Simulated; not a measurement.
# Pd9Hf2Ru, PBE: a self-consistent calculation at fixed positions

Program: an electronic-structure code (development build), plane waves with its own PAW datasets. The cell is a crystal's, with a point defect. It was generated, and needn't be a real material.

## Input

Lengths are in Å, energies in eV and positions fractional. Keys for the starting density, mixing and convergence are left out.

```yaml
crystal:
  lattice:
    - [2.45217, 4.253895, 0.010399]
    - [-2.449936, 4.252605, 0.003517]
    - [0.011474, 0.013396, 8.188737]
  atoms:
    - { symbol: Pd, position: [0.498261, 0.501017, 0.253666] }
    - { symbol: Pd, position: [0.487019, 0.503775, 0.740756] }
    - { symbol: Pd, position: [0.510498, 0.004372, 0.248426] }
    - { symbol: Pd, position: [0.500562, 0.997874, 0.758804] }
    - { symbol: Pd, position: [0.01266, 0.49439, 0.250341] }
    - { symbol: Pd, position: [0.003563, 0.501762, 0.760636] }
    - { symbol: Hf, position: [0.999897, 0.001834, 0.997346] }
    - { symbol: Hf, position: [0.990136, 0.032068, 0.494835] }
    - { symbol: Pd, position: [0.326488, 0.347555, 0.004677] }
    - { symbol: Ru, position: [0.343136, 0.316435, 0.489699] }
    - { symbol: Pd, position: [0.657766, 0.669496, 4.2e-05] }
    - { symbol: Pd, position: [0.681047, 0.667986, 0.501689] }
kpoints:
  mp_grid: { grid: [4, 4, 3], shift: [0.0, 0.0, 0.5] }
magnetization:
  spin_polarized: false
scf:
  occupations: { method: fermi_dirac }
  lower_state_search: "off"
hamiltonian:
  pseudopotentials: { kind: paw }
  xc: pbe
basis:
  ecutwfc: 420
```

## Result

- Free energy: -100073.5771 eV per cell, -8339.4648 eV per atom (its zero depends on the PAW datasets)
- Energy extrapolated to zero smearing: -100073.4422 eV per cell
- Valence electrons: 230
- k-points at the start of the run: 26
- Spin: not polarised

Electrons near each atom are the smooth valence density's integral over a sphere (radii in Å: Pd 1.40, Hf 1.40, Ru 1.40). The spheres may overlap, only waves up to 11 Å⁻¹ are summed, and the values aren't ionic charges.

| Atom | Electrons |
|---|---|
| Pd 1 | 18.10 |
| Pd 2 | 18.00 |
| Pd 3 | 18.12 |
| Pd 4 | 18.03 |
| Pd 5 | 18.12 |
| Pd 6 | 18.04 |
| Hf 7 | 23.83 |
| Hf 8 | 23.91 |
| Pd 9 | 18.03 |
| Ru 10 | 15.75 |
| Pd 11 | 17.98 |
| Pd 12 | 17.93 |

Long-wave Fourier components of the smooth valence density, as its integral over the cell times exp(-iG·r), in electrons:

| h k l | d, Å | Re | Im |
|---|---|---|---|
| 0 0 1 | 8.189 | 2.85 | -1.74 |
| 1 1 0 | 4.253 | -15.6 | -1.15 |
| 1 0 0 | 4.248 | -14.5 | 1.56 |
| 0 1 0 | 4.246 | -14.8 | -2.49 |
| 0 0 2 | 4.094 | 11.0 | 4.68 |
| 1 1 1 | 3.780 | 0.70 | 4.01 |
| 1 0 1 | 3.777 | -0.57 | -4.25 |
| 0 1 -1 | 3.771 | 1.13 | 3.06 |
| 1 1 -1 | 3.769 | -2.97 | 3.75 |
| 0 1 1 | 3.768 | -4.20 | 3.43 |
| 1 0 -1 | 3.765 | -0.50 | -4.82 |
| 1 1 2 | 2.954 | 34.0 | -8.46 |
| 1 0 2 | 2.954 | 36.0 | 7.27 |
| 0 1 -2 | 2.949 | 34.0 | -3.44 |

This state isn't known to be the ground state.
